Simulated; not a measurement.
# Ce4As4Rh3, r2SCAN: a self-consistent calculation at fixed positions

Program: an electronic-structure code (development build), plane waves with its own PAW datasets. The cell is a crystal's, with a point defect. It was generated, and needn't be a real material.

## Input

Lengths are in Å, energies in eV and positions fractional. Keys for the starting density, mixing and convergence are left out.

```yaml
crystal:
  lattice:
    - [7.567532, 0.001358, 0.023876]
    - [0.000776, 4.346478, 0.002151]
    - [0.023338, 0.003677, 7.401722]
  atoms:
    - { symbol: Ce, position: [0.001904, 0.259371, 0.733204] }
    - { symbol: Ce, position: [0.501464, 0.737405, 0.227181] }
    - { symbol: Ce, position: [0.498132, 0.270481, 0.778636] }
    - { symbol: Ce, position: [0.0008, 0.751752, 0.270983] }
    - { symbol: As, position: [0.233171, 0.252651, 0.084224] }
    - { symbol: As, position: [0.264967, 0.730589, 0.591327] }
    - { symbol: As, position: [0.743462, 0.233531, 0.411199] }
    - { symbol: As, position: [0.765225, 0.761907, 0.912742] }
    - { symbol: Rh, position: [0.275922, 0.24158, 0.426817] }
    - { symbol: Rh, position: [0.220422, 0.749695, 0.915686] }
    - { symbol: Rh, position: [0.769231, 0.249779, 0.081206] }
kpoints:
  mp_grid: { grid: [3, 4, 3], shift: [0.5, 0.5, 0.0] }
magnetization:
  spin_polarized: false
scf:
  occupations: { method: fermi_dirac, width: 0.04 }
  lower_state_search: standard
hamiltonian:
  pseudopotentials: { kind: paw }
  xc: r2scan
basis:
  ecutwfc: 500
```

## Result

- Free energy: -65076.5268 eV per cell, -5916.0479 eV per atom (its zero depends on the PAW datasets)
- Energy extrapolated to zero smearing: -65076.4800 eV per cell
- Valence electrons: 159
- k-points at the start of the run: 18
- Spin: not polarised

Electrons near each atom are the smooth valence density's integral over a sphere (radii in Å: Ce 1.40, As 1.40, Rh 1.40). The spheres may overlap, only waves up to 11 Å⁻¹ are summed, and the values aren't ionic charges.

| Atom | Electrons |
|---|---|
| Ce 1 | 9.31 |
| Ce 2 | 9.29 |
| Ce 3 | 9.29 |
| Ce 4 | 9.30 |
| As 5 | 14.39 |
| As 6 | 14.46 |
| As 7 | 14.23 |
| As 8 | 14.31 |
| Rh 9 | 16.41 |
| Rh 10 | 16.48 |
| Rh 11 | 16.45 |

Long-wave Fourier components of the smooth valence density, as its integral over the cell times exp(-iG·r), in electrons:

| h k l | d, Å | Re | Im |
|---|---|---|---|
| 1 0 0 | 7.567 | 3.17 | -15.5 |
| 0 0 1 | 7.402 | 14.4 | -6.32 |
| 1 0 1 | 5.308 | 13.8 | 14.1 |
| 1 0 -1 | 5.275 | -3.86 | 11.7 |
| 0 1 0 | 4.346 | -0.67 | -13.6 |
| 2 0 0 | 3.784 | -56.3 | 3.24 |
| 1 1 0 | 3.770 | 13.3 | 5.13 |
| 1 -1 0 | 3.768 | -11.2 | 0.96 |
| 0 1 1 | 3.750 | -17.7 | 8.92 |
| 0 1 -1 | 3.746 | 17.5 | 12.7 |
| 0 0 2 | 3.701 | 17.3 | 11.1 |
| 2 0 1 | 3.378 | -7.80 | -0.98 |
| 1 1 1 | 3.365 | -7.68 | 3.84 |
| 1 -1 1 | 3.361 | 6.75 | -4.98 |

This state isn't known to be the ground state.
